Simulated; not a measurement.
# Sn2Mn2Li, PBE with spin-orbit coupling: a self-consistent calculation at fixed positions

Program: an electronic-structure code (development build), plane waves with its own PAW datasets. The cell is a known structure type with other elements put in, at an estimated volume. It was generated, and needn't be a real material.

## Input

Lengths are in Å, energies in eV and positions fractional. Keys for the starting density, mixing and convergence are left out.

```yaml
crystal:
  lattice:
    - [0.0, 4.164814, 0.0]
    - [4.164814, 0.0, 0.0]
    - [2.082407, 2.082407, -5.116281]
  atoms:
    - { symbol: Sn, position: [0.388, 0.388, 0.224] }
    - { symbol: Sn, position: [0.612, 0.612, 0.776] }
    - { symbol: Mn, position: [0.75, 0.25, 0.5], spin: 4.5, spin_axis: [0.35275, 0.35275, -0.86668] }
    - { symbol: Mn, position: [0.25, 0.75, 0.5], spin: -4.5, spin_axis: [0.35275, 0.35275, -0.86668] }
    - { symbol: Li, position: [0.0, 0.0, 0.0] }
kpoints:
  mp_grid: { grid: [5, 5, 4], shift: [0.5, 0.5, 0.5] }
magnetization:
  noncollinear: true
  spin_orbit: true
scf:
  occupations: { method: fermi_dirac }
hamiltonian:
  pseudopotentials: { kind: paw_fr }
  xc: pbe
basis:
  ecutwfc: 420
```

## Result

- Free energy: -20052.4486 eV per cell, -4010.4897 eV per atom (its zero depends on the PAW datasets)
- Energy extrapolated to zero smearing: -20052.3954 eV per cell
- Valence electrons: 61
- k-points at the start of the run: 100 (the crystal's symmetry wasn't imposed)
- Spin: spinor wavefunctions
- Total spin moment of the cell: about (-0.1, -0.1, 3.5) μB

Electrons near each atom are the smooth valence density's integral over a sphere (radii in Å: Sn 1.40, Mn 1.40, Li 1.40). The spheres may overlap, only waves up to 11 Å⁻¹ are summed, and the values aren't ionic charges. The spin moments are the program's own, under a smooth weight round each atom that overlaps its neighbours', so an atom can show some of a neighbour's spin and they needn't add up to the total.

| Atom | Electrons | Spin moment (x, y, z), μB |
|---|---|---|
| Sn 1 | 12.91 | 0.00, 0.00, -0.02 |
| Sn 2 | 12.91 | 0.00, 0.00, -0.02 |
| Mn 3 | 14.59 | 1.40, 1.40, 1.78 |
| Mn 4 | 14.59 | -1.50, -1.50, 1.60 |
| Li 5 | 2.53 | 0.00, 0.00, -0.02 |

Long-wave Fourier components of the smooth valence density, as its integral over the cell times exp(-iG·r), in electrons:

| h k l | d, Å | Re | Im |
|---|---|---|---|
| 0 0 1 | 5.116 | -20.1 | 0.00 |
| 0 1 0 | 3.857 | -12.9 | 0.00 |
| 0 1 1 | 3.857 | -12.9 | 0.00 |
| 1 0 0 | 3.857 | -12.9 | 0.00 |
| 1 0 1 | 3.857 | -12.9 | 0.00 |
| 1 1 1 | 2.945 | -2.63 | 0.00 |
| 1 -1 0 | 2.945 | -2.63 | 0.00 |
| 0 1 2 | 2.639 | 9.12 | 0.00 |
| 0 1 -1 | 2.639 | 9.12 | 0.00 |
| 1 0 2 | 2.639 | 9.12 | 0.00 |
| 1 0 -1 | 2.639 | 9.12 | 0.00 |
| 0 0 2 | 2.558 | 7.00 | 0.00 |
| 1 1 0 | 2.552 | 22.5 | 0.00 |
| 1 1 2 | 2.552 | 22.5 | 0.00 |

This state isn't known to be the ground state.
